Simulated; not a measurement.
# Mn2Cl4, r2SCAN50: a self-consistent calculation at fixed positions

Program: an electronic-structure code (development build), plane waves with its own PAW datasets. The cell is a known structure type with other elements put in, at an estimated volume. It was generated, and needn't be a real material.

## Input

Lengths are in Å, energies in eV and positions fractional. Keys for the starting density, mixing and convergence are left out.

```yaml
crystal:
  lattice:
    - [3.767595, 0.0, 0.0]
    - [0.0, 3.302826, 0.0]
    - [0.0, 0.0, 10.877571]
  atoms:
    - { symbol: Mn, position: [0.0, 0.5, 0.0], spin: 4.5 }
    - { symbol: Mn, position: [0.5, 0.0, 0.5], spin: -4.5 }
    - { symbol: Cl, position: [0.173, 0.0, 0.132], spin: 0.0 }
    - { symbol: Cl, position: [0.327, 0.5, 0.632], spin: 0.0 }
    - { symbol: Cl, position: [0.673, 0.5, 0.368], spin: 0.0 }
    - { symbol: Cl, position: [0.827, 0.0, 0.868], spin: 0.0 }
kpoints:
  mp_grid: { grid: [3, 3, 1], shift: [0, 0, 0] }
magnetization:
  spin_polarized: true
scf:
  occupations: { method: fermi_dirac, width: 0.0272 }
hamiltonian:
  pseudopotentials: { kind: paw }
  xc: r2scan50
basis:
  ecutwfc: 500
```

## Result

The hybrid ran on the mesh above. Its free energy and density were then corrected to a 5×5×2 mesh, by adding the change that an r2SCAN run showed between the two meshes.

- Free energy: -12145.8490 eV per cell, -2024.3082 eV per atom (its zero depends on the PAW datasets)
- Valence electrons: 58
- k-points at the start of the run: 4
- Spin: collinear
- Total spin moment of the cell: about 0.0 μB

Electrons near each atom are the smooth valence density's integral over a sphere (radii in Å: Mn 1.40, Cl 1.28). The spheres may overlap, only waves up to 11 Å⁻¹ are summed, and the values aren't ionic charges. The spin moments are the program's own, from other spheres that don't overlap.

| Atom | Electrons | Spin moment, μB |
|---|---|---|
| Mn 1 | 14.27 | 4.36 |
| Mn 2 | 14.27 | -4.36 |
| Cl 3 | 6.39 | 0.07 |
| Cl 4 | 6.39 | -0.07 |
| Cl 5 | 6.39 | -0.07 |
| Cl 6 | 6.39 | 0.07 |

Long-wave Fourier components of the smooth valence density, as its integral over the cell times exp(-iG·r), in electrons:

| h k l | d, Å | Re | Im |
|---|---|---|---|
| 0 0 2 | 5.439 | 23.8 | 0.00 |
| 1 0 1 | 3.560 | 28.1 | 0.00 |
| 1 0 -1 | 3.560 | 28.1 | 0.00 |
| 0 1 1 | 3.160 | -10.6 | 0.00 |
| 0 1 -1 | 3.160 | -10.6 | 0.00 |
| 1 0 2 | 3.097 | -13.1 | 0.00 |
| 1 0 -2 | 3.097 | 13.1 | 0.00 |
| 0 0 4 | 2.719 | 7.48 | 0.00 |
| 1 0 3 | 2.612 | 15.0 | 0.00 |
| 1 0 -3 | 2.612 | 15.0 | 0.00 |
| 1 1 0 | 2.484 | -13.6 | 0.00 |
| 1 -1 0 | 2.484 | -13.6 | 0.00 |
| 0 1 3 | 2.442 | -25.7 | 0.00 |
| 0 1 -3 | 2.442 | -25.7 | 0.00 |

This state isn't known to be the ground state.
